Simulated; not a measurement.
# Cu2FeC6N6, a composed functional: a self-consistent calculation at fixed positions

Program: an electronic-structure code (development build), plane waves with its own PAW datasets. The cell is a known structure type with other elements put in, then strained and with its atoms displaced. It was generated, and needn't be a real material.

## Input

Lengths are in Å, energies in eV and positions fractional. Keys for the starting density, mixing and convergence are left out.

```yaml
crystal:
  lattice:
    - [-0.092333, 5.125542, 5.021493]
    - [4.943715, 0.003394, 4.925766]
    - [4.941252, 5.027352, 0.005857]
  atoms:
    - { symbol: Cu, position: [0.483067, 0.513101, 0.497383] }
    - { symbol: Cu, position: [0.245425, 0.253873, 0.249641] }
    - { symbol: Fe, position: [0.009955, 0.004345, 0.003869] }
    - { symbol: C, position: [0.823088, 0.154255, 0.198965] }
    - { symbol: C, position: [0.843679, 0.195276, 0.787701] }
    - { symbol: C, position: [0.17975, 0.83522, 0.76673] }
    - { symbol: C, position: [0.162398, 0.832461, 0.17823] }
    - { symbol: C, position: [0.799308, 0.825873, 0.182025] }
    - { symbol: C, position: [0.171904, 0.191309, 0.819152] }
    - { symbol: "N", position: [0.698487, 0.301541, 0.329612] }
    - { symbol: "N", position: [0.680727, 0.296129, 0.734393] }
    - { symbol: "N", position: [0.309166, 0.695465, 0.685077] }
    - { symbol: "N", position: [0.303697, 0.666117, 0.333996] }
    - { symbol: "N", position: [0.685522, 0.717711, 0.336571] }
    - { symbol: "N", position: [0.356122, 0.287146, 0.671613] }
kpoints:
  mp_grid: { grid: [3, 3, 3], shift: [0.5, 0.5, 0.0] }
magnetization:
  spin_polarized: false
scf:
  occupations: { method: gaussian, width: 0.02 }
  lower_state_search: "off"
hamiltonian:
  pseudopotentials: { kind: paw }
  xc: { exchange: r2scan, correlation: pbe }
basis:
  ecutwfc: 500
```

## Result

- Free energy: -21545.5327 eV per cell, -1436.3688 eV per atom (its zero depends on the PAW datasets)
- Energy extrapolated to zero smearing: -21545.5319 eV per cell
- Valence electrons: 108
- k-points at the start of the run: 14
- Spin: not polarised

Electrons near each atom are the smooth valence density's integral over a sphere (radii in Å: Cu 1.40, Fe 1.40, C 1.06, N 1.02). The spheres may overlap, only waves up to 11 Å⁻¹ are summed, and the values aren't ionic charges.

| Atom | Electrons |
|---|---|
| Cu 1 | 20.15 |
| Cu 2 | 17.65 |
| Fe 3 | 18.14 |
| C 4 | 4.03 |
| C 5 | 4.59 |
| C 6 | 4.68 |
| C 7 | 3.89 |
| C 8 | 4.68 |
| C 9 | 3.90 |
| N 10 | 4.92 |
| N 11 | 5.30 |
| N 12 | 5.49 |
| N 13 | 4.87 |
| N 14 | 5.40 |
| N 15 | 4.91 |

Long-wave Fourier components of the smooth valence density, as its integral over the cell times exp(-iG·r), in electrons:

| h k l | d, Å | Re | Im |
|---|---|---|---|
| 1 0 0 | 5.896 | -4.23 | -19.2 |
| 1 1 1 | 5.753 | -3.71 | 15.9 |
| 0 1 0 | 5.747 | -2.57 | -16.8 |
| 0 0 1 | 5.746 | -7.51 | -16.5 |
| 1 0 1 | 5.073 | 33.2 | 0.28 |
| 0 1 1 | 4.987 | 33.0 | -3.22 |
| 1 1 0 | 4.969 | 33.2 | 0.65 |
| 1 -1 0 | 3.590 | 38.7 | 3.69 |
| 2 1 1 | 3.586 | 38.4 | 1.82 |
| 1 0 -1 | 3.552 | 39.0 | 3.10 |
| 1 1 2 | 3.524 | 36.8 | -1.28 |
| 0 1 -1 | 3.515 | 37.4 | -3.02 |
| 1 2 1 | 3.489 | 36.8 | -1.43 |
| 2 0 1 | 3.087 | -2.47 | 10.3 |

This state isn't known to be the ground state.
